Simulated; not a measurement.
# H8Cl2N4Zn, a composed functional: a self-consistent calculation at fixed positions

Program: an electronic-structure code (development build), plane waves with its own PAW datasets. The cell is a slab in vacuum. It was generated, and needn't be a real material.

## Input

Lengths are in Å, energies in eV and positions fractional. Keys for the starting density, mixing and convergence are left out.

```yaml
crystal:
  lattice:
    - [5.909907, 0.0, 0.0]
    - [0.754354, -4.073105, 0.0]
    - [0.0, 0.0, 17.099114]
  atoms:
    - { symbol: H, position: [0.372096, 0.677539, 0.315012] }
    - { symbol: H, position: [0.026593, 0.665872, 0.209051] }
    - { symbol: H, position: [0.747669, 0.71644, 0.321799] }
    - { symbol: H, position: [0.017125, 0.508734, 0.083903] }
    - { symbol: Cl, position: [0.313388, 0.06058, 0.071597] }
    - { symbol: Cl, position: [0.763854, 0.128599, 0.206706] }
    - { symbol: "N", position: [0.298749, 0.786797, 0.265997] }
    - { symbol: "N", position: [0.197806, 0.527105, 0.236993] }
    - { symbol: "N", position: [0.781509, 0.380782, 0.01848] }
    - { symbol: "N", position: [0.86446, 0.636138, 0.059152] }
    - { symbol: H, position: [0.403474, 0.839707, 0.225453] }
    - { symbol: H, position: [0.323456, 0.463292, 0.183449] }
    - { symbol: H, position: [0.627187, 0.379851, 0.070161] }
    - { symbol: H, position: [0.767094, 0.69807, 0.102827] }
    - { symbol: Zn, position: [0.066777, 0.187848, 0.309698] }
kpoints:
  mp_grid: { grid: [3, 5, 1], shift: [0.5, 0.5, 0.0] }
magnetization:
  spin_polarized: false
scf:
  occupations: { method: gaussian, width: 0.0799 }
  lower_state_search: "off"
hamiltonian:
  pseudopotentials: { kind: paw }
  xc: { exchange: r2scan, correlation: pbe }
basis:
  ecutwfc: 500
```

## Result

- Free energy: -7155.4717 eV per cell, -477.0314 eV per atom (its zero depends on the PAW datasets)
- Energy extrapolated to zero smearing: -7155.4637 eV per cell
- Valence electrons: 54
- k-points at the start of the run: 8
- Spin: not polarised

Electrons near each atom are the smooth valence density's integral over a sphere (radii in Å: H 0.66, Cl 1.28, N 1.02, Zn 1.40). The spheres may overlap, only waves up to 11 Å⁻¹ are summed, and the values aren't ionic charges.

| Atom | Electrons |
|---|---|
| H 1 | 0.98 |
| H 2 | 0.73 |
| H 3 | 0.50 |
| H 4 | 0.87 |
| Cl 5 | 6.17 |
| Cl 6 | 6.22 |
| N 7 | 5.64 |
| N 8 | 5.33 |
| N 9 | 4.76 |
| N 10 | 5.46 |
| H 11 | 1.02 |
| H 12 | 0.71 |
| H 13 | 0.62 |
| H 14 | 1.12 |
| Zn 15 | 11.00 |

Long-wave Fourier components of the smooth valence density, as its integral over the cell times exp(-iG·r), in electrons:

| h k l | d, Å | Re | Im |
|---|---|---|---|
| 0 0 1 | 17.099 | 15.7 | -38.8 |
| 0 0 2 | 8.550 | -13.2 | -7.19 |
| 1 0 0 | 5.811 | 11.4 | -4.28 |
| 0 0 3 | 5.700 | 12.8 | 5.75 |
| 1 0 1 | 5.502 | -8.69 | -3.23 |
| 1 0 -1 | 5.502 | 6.39 | 15.1 |
| 1 0 2 | 4.806 | -0.43 | 15.3 |
| 1 0 -2 | 4.806 | -9.88 | 6.24 |
| 0 0 4 | 4.275 | 13.1 | -17.9 |
| 0 1 0 | 4.073 | 0.73 | -6.68 |
| 1 0 3 | 4.069 | 14.8 | 0.66 |
| 1 0 -3 | 4.069 | 0.85 | -5.12 |
| 0 1 1 | 3.962 | -7.62 | -2.57 |
| 0 1 -1 | 3.962 | 1.42 | 2.66 |

This state isn't known to be the ground state.
